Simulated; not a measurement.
# CCr2Na3O6, RPBE: a self-consistent calculation at fixed positions

Program: an electronic-structure code (development build), plane waves with its own PAW datasets. The cell is a known structure type with other elements put in, at an estimated volume. It was generated, and needn't be a real material.

## Input

Lengths are in Å, energies in eV and positions fractional. Keys for the starting density, mixing and convergence are left out.

```yaml
crystal:
  lattice:
    - [2.64871917, 4.57582334, 0.0]
    - [2.64871917, -4.57582334, 0.0]
    - [1.79278354, 0.0, -5.21094115]
  atoms:
    - { symbol: C, position: [0.0, 0.0, 0.0] }
    - { symbol: Cr, position: [0.6664, 0.3336, 0.0] }
    - { symbol: Cr, position: [0.3336, 0.6664, 0.0] }
    - { symbol: Na, position: [0.5, 0.5, 0.5] }
    - { symbol: Na, position: [0.8328, 0.1672, 0.5] }
    - { symbol: Na, position: [0.1672, 0.8328, 0.5] }
    - { symbol: O, position: [0.6316, 0.943, 0.2094] }
    - { symbol: O, position: [0.057, 0.3684, 0.7906] }
    - { symbol: O, position: [0.3684, 0.057, 0.7906] }
    - { symbol: O, position: [0.943, 0.6316, 0.2094] }
    - { symbol: O, position: [0.7579, 0.7579, 0.8039] }
    - { symbol: O, position: [0.2421, 0.2421, 0.1961] }
kpoints:
  mp_grid: { grid: [4, 4, 4], shift: [0.5, 0.5, 0.5] }
magnetization:
  spin_polarized: false
scf:
  occupations: { method: methfessel_paxton, width: 0.142 }
  lower_state_search: "off"
hamiltonian:
  pseudopotentials: { kind: paw }
  xc: rpbe
basis:
  ecutwfc: 420
```

## Result

- Free energy: -14894.3996 eV per cell, -1241.2000 eV per atom (its zero depends on the PAW datasets)
- Energy extrapolated to zero smearing: -14894.3995 eV per cell
- Valence electrons: 95
- k-points at the start of the run: 20
- Spin: not polarised

Electrons near each atom are the smooth valence density's integral over a sphere (radii in Å: C 1.06, Cr 1.40, Na 1.40, O 0.95). The spheres may overlap, only waves up to 11 Å⁻¹ are summed, and the values aren't ionic charges.

| Atom | Electrons |
|---|---|
| C 1 | 3.12 |
| Cr 2 | 13.39 |
| Cr 3 | 13.39 |
| Na 4 | 8.52 |
| Na 5 | 8.58 |
| Na 6 | 8.58 |
| O 7 | 5.59 |
| O 8 | 5.59 |
| O 9 | 5.59 |
| O 10 | 5.59 |
| O 11 | 5.60 |
| O 12 | 5.60 |

Long-wave Fourier components of the smooth valence density, as its integral over the cell times exp(-iG·r), in electrons:

| h k l | d, Å | Re | Im |
|---|---|---|---|
| 0 0 1 | 5.211 | 12.4 | 0.00 |
| 1 -1 0 | 4.576 | -5.86 | 0.00 |
| 0 1 0 | 4.394 | -5.17 | 0.00 |
| 1 0 0 | 4.394 | -5.17 | 0.00 |
| 0 1 1 | 3.962 | -6.15 | 0.00 |
| 1 0 1 | 3.962 | -6.15 | 0.00 |
| 1 -1 1 | 3.438 | -6.21 | 0.00 |
| 1 -1 -1 | 3.438 | -6.21 | 0.00 |
| 0 1 -1 | 2.968 | -7.49 | 0.00 |
| 1 0 -1 | 2.968 | -7.49 | 0.00 |
| 1 1 1 | 2.614 | -0.24 | 0.00 |
| 0 0 2 | 2.606 | 16.7 | 0.00 |
| 1 -2 0 | 2.605 | -3.54 | 0.00 |
| 2 -1 0 | 2.605 | -3.54 | 0.00 |

This state isn't known to be the ground state.
